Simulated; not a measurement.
# Rb2CdAg6, r2SCAN: a self-consistent calculation at fixed positions

Program: an electronic-structure code (development build), plane waves with its own PAW datasets. The cell is a known structure type with other elements put in, then strained and with its atoms displaced. It was generated, and needn't be a real material.

## Input

Lengths are in Å, energies in eV and positions fractional. Keys for the starting density, mixing and convergence are left out.

```yaml
crystal:
  lattice:
    - [0.014391, 4.670278, 4.673482]
    - [4.725319, 0.015839, 4.672034]
    - [4.712335, 4.655846, 0.028822]
  atoms:
    - { symbol: Rb, position: [0.248728, 0.245881, 0.259335] }
    - { symbol: Rb, position: [0.747226, 0.757769, 0.759644] }
    - { symbol: Cd, position: [0.001999, 0.000688, 0.008501] }
    - { symbol: Ag, position: [0.767065, 0.23451, 0.245874] }
    - { symbol: Ag, position: [0.237602, 0.760235, 0.254171] }
    - { symbol: Ag, position: [0.238475, 0.761645, 0.761381] }
    - { symbol: Ag, position: [0.756551, 0.235776, 0.763142] }
    - { symbol: Ag, position: [0.227326, 0.256436, 0.763474] }
    - { symbol: Ag, position: [0.751272, 0.766021, 0.235478] }
kpoints:
  mp_grid: { grid: [4, 4, 4], shift: [0.0, 0.5, 0.0] }
magnetization:
  spin_polarized: false
scf:
  occupations: { method: gaussian, width: 0.0187 }
  lower_state_search: "off"
hamiltonian:
  pseudopotentials: { kind: paw }
  xc: r2scan
basis:
  ecutwfc: 500
```

## Result

- Free energy: -60439.3786 eV per cell, -6715.4865 eV per atom (its zero depends on the PAW datasets)
- Energy extrapolated to zero smearing: -60439.3786 eV per cell
- Valence electrons: 152
- k-points at the start of the run: 32
- Spin: not polarised

Electrons near each atom are the smooth valence density's integral over a sphere (radii in Å: Rb 1.40, Cd 1.40, Ag 1.40). The spheres may overlap, only waves up to 11 Å⁻¹ are summed, and the values aren't ionic charges.

| Atom | Electrons |
|---|---|
| Rb 1 | 7.55 |
| Rb 2 | 7.55 |
| Cd 3 | 20.29 |
| Ag 4 | 18.28 |
| Ag 5 | 18.25 |
| Ag 6 | 18.20 |
| Ag 7 | 18.21 |
| Ag 8 | 18.25 |
| Ag 9 | 18.23 |

Long-wave Fourier components of the smooth valence density, as its integral over the cell times exp(-iG·r), in electrons:

| h k l | d, Å | Re | Im |
|---|---|---|---|
| 1 1 1 | 5.421 | 19.4 | -1.25 |
| 1 0 0 | 5.399 | 24.9 | -0.07 |
| 0 1 0 | 5.396 | 24.4 | -0.08 |
| 0 0 1 | 5.376 | 22.9 | -1.01 |
| 0 1 1 | 4.712 | 36.2 | -3.21 |
| 1 1 0 | 4.658 | 36.2 | 0.62 |
| 1 0 1 | 4.655 | 36.0 | 1.58 |
| 1 2 1 | 3.322 | -3.17 | 0.32 |
| 1 1 2 | 3.312 | -3.32 | 0.70 |
| 1 -1 0 | 3.311 | -2.97 | 4.45 |
| 2 1 1 | 3.304 | -3.21 | -4.50 |
| 1 0 -1 | 3.303 | -2.78 | 1.37 |
| 0 1 -1 | 3.282 | -2.96 | 2.26 |
| 1 2 2 | 2.842 | 7.05 | -1.42 |

This state isn't known to be the ground state.
